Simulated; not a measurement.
# Tm2As4Au2, r2SCAN +U: a self-consistent calculation at fixed positions

Program: an electronic-structure code (development build), plane waves with its own PAW datasets. The cell is a known structure type with other elements put in, then strained and with its atoms displaced. It was generated, and needn't be a real material.

## Input

Lengths are in Å, energies in eV and positions fractional. Keys for the starting density, mixing and convergence are left out.

```yaml
crystal:
  lattice:
    - [3.975269, 0.034431, 0.041468]
    - [0.034431, 4.047212, -0.01187]
    - [0.105208, -0.030116, 10.037345]
  atoms:
    - { symbol: Tm, position: [0.249785, 0.257542, 0.233061] }
    - { symbol: Tm, position: [0.765945, 0.784243, 0.7795] }
    - { symbol: As, position: [0.703973, 0.261345, 0.010855] }
    - { symbol: As, position: [0.222573, 0.734017, 0.002983] }
    - { symbol: As, position: [0.745911, 0.731644, 0.338504] }
    - { symbol: As, position: [0.237011, 0.221457, 0.671655] }
    - { symbol: Au, position: [0.7519, 0.240658, 0.50549] }
    - { symbol: Au, position: [0.253745, 0.820962, 0.494968] }
kpoints:
  mp_grid: { grid: [5, 5, 2], shift: [0.0, 0.0, 0.0] }
magnetization:
  spin_polarized: false
scf:
  occupations: { method: fermi_dirac, width: 0.0377 }
hamiltonian:
  pseudopotentials: { kind: paw }
  xc: r2scan
  hubbard:
    projectors: atomic
    sites: [{ species: Tm, l: f, u: 4.72, j: 0.86 }]
basis:
  ecutwfc: 500
```

## Result

- Free energy: -71630.6150 eV per cell, -8953.8269 eV per atom (its zero depends on the PAW datasets)
- Energy extrapolated to zero smearing: -71630.5826 eV per cell
- Valence electrons: 144
- k-points at the start of the run: 26
- Spin: not polarised

Electrons near each atom are the smooth valence density's integral over a sphere (radii in Å: Tm 1.40, As 1.40, Au 1.40). The spheres may overlap, only waves up to 11 Å⁻¹ are summed, and the values aren't ionic charges.

| Atom | Electrons |
|---|---|
| Tm 1 | 20.86 |
| Tm 2 | 20.85 |
| As 3 | 14.00 |
| As 4 | 14.01 |
| As 5 | 14.32 |
| As 6 | 14.36 |
| Au 7 | 18.14 |
| Au 8 | 18.20 |

Eigenvalues of the Hubbard occupation matrices (for one spin):

- Tm 1 4f: 0.35 0.99 0.99 1.00 1.00 1.00 1.00
- Tm 2 4f: 0.35 0.99 0.99 1.00 1.00 1.00 1.00

Long-wave Fourier components of the smooth valence density, as its integral over the cell times exp(-iG·r), in electrons:

| h k l | d, Å | Re | Im |
|---|---|---|---|
| 0 0 1 | 10.036 | -15.5 | -0.99 |
| 0 0 2 | 5.018 | 6.81 | 1.45 |
| 0 1 0 | 4.047 | 8.82 | -1.74 |
| 1 0 0 | 3.974 | 1.00 | -0.38 |
| 0 1 -1 | 3.761 | 6.14 | -5.45 |
| 0 1 1 | 3.745 | -22.9 | 9.37 |
| 1 0 1 | 3.722 | -16.3 | 3.37 |
| 1 0 -1 | 3.669 | 14.1 | -2.61 |
| 0 0 3 | 3.345 | 3.01 | -3.05 |
| 0 1 -2 | 3.160 | 30.7 | 1.77 |
| 1 0 2 | 3.148 | -27.8 | 1.57 |
| 0 1 2 | 3.140 | -28.2 | 0.29 |
| 1 0 -2 | 3.084 | 21.1 | 1.57 |
| 1 1 0 | 2.860 | -8.76 | 1.76 |

This state isn't known to be the ground state.
